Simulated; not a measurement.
# Ge2Cd2Ba, HSE06: a self-consistent calculation at fixed positions

Program: an electronic-structure code (development build), plane waves with its own PAW datasets. The cell is strained, with displaced atoms. It was generated, and needn't be a real material.

## Input

Lengths are in Å, energies in eV and positions fractional. Keys for the starting density, mixing and convergence are left out.

```yaml
crystal:
  lattice:
    - [-0.119898, 4.521836, -0.007219]
    - [4.417844, -0.119898, -0.053889]
    - [2.214866, 2.209797, -5.659418]
  atoms:
    - { symbol: Ge, position: [0.396482, 0.388209, 0.227619] }
    - { symbol: Ge, position: [0.634901, 0.631216, 0.76984] }
    - { symbol: Cd, position: [0.723437, 0.23705, 0.507088] }
    - { symbol: Cd, position: [0.234915, 0.745484, 0.488452] }
    - { symbol: Ba, position: [0.995422, 0.009985, 0.976712] }
kpoints:
  mp_grid: { grid: [3, 3, 2], shift: [0, 0, 0] }
magnetization:
  spin_polarized: false
scf:
  occupations: { method: methfessel_paxton, width: 0.0368 }
hamiltonian:
  pseudopotentials: { kind: paw }
  xc: hse06
basis:
  ecutwfc: 420
```

## Result

The hybrid ran on the mesh above. Its free energy and density were then corrected to a 4×5×3 mesh, by adding the change that a PBE run showed between the two meshes.

- Free energy: -31063.5518 eV per cell, -6212.7104 eV per atom (its zero depends on the PAW datasets)
- Valence electrons: 78
- k-points at the start of the run: 10
- Spin: not polarised

Electrons near each atom are the smooth valence density's integral over a sphere (radii in Å: Ge 1.40, Cd 1.40, Ba 1.40). The spheres may overlap, only waves up to 11 Å⁻¹ are summed, and the values aren't ionic charges.

| Atom | Electrons |
|---|---|
| Ge 1 | 13.05 |
| Ge 2 | 13.08 |
| Cd 3 | 18.93 |
| Cd 4 | 18.93 |
| Ba 5 | 7.41 |

Long-wave Fourier components of the smooth valence density, as its integral over the cell times exp(-iG·r), in electrons:

| h k l | d, Å | Re | Im |
|---|---|---|---|
| 0 0 1 | 5.628 | -24.9 | 0.57 |
| 1 0 1 | 4.198 | -12.8 | 2.45 |
| 1 0 0 | 4.186 | -12.2 | 1.64 |
| 0 1 1 | 4.142 | -11.3 | 1.47 |
| 0 1 0 | 4.075 | -10.1 | 0.70 |
| 1 -1 0 | 3.244 | -4.18 | -2.56 |
| 1 1 1 | 3.075 | -4.07 | -8.01 |
| 0 1 2 | 2.893 | 10.5 | 0.08 |
| 1 0 2 | 2.892 | 15.2 | 0.52 |
| 1 0 -1 | 2.880 | 16.6 | -1.24 |
| 1 -1 -1 | 2.829 | 31.5 | 1.31 |
| 0 1 -1 | 2.825 | 11.8 | -1.47 |
| 0 0 2 | 2.814 | 10.2 | 1.29 |
| 1 -1 1 | 2.793 | 30.5 | 2.93 |

This state isn't known to be the ground state.
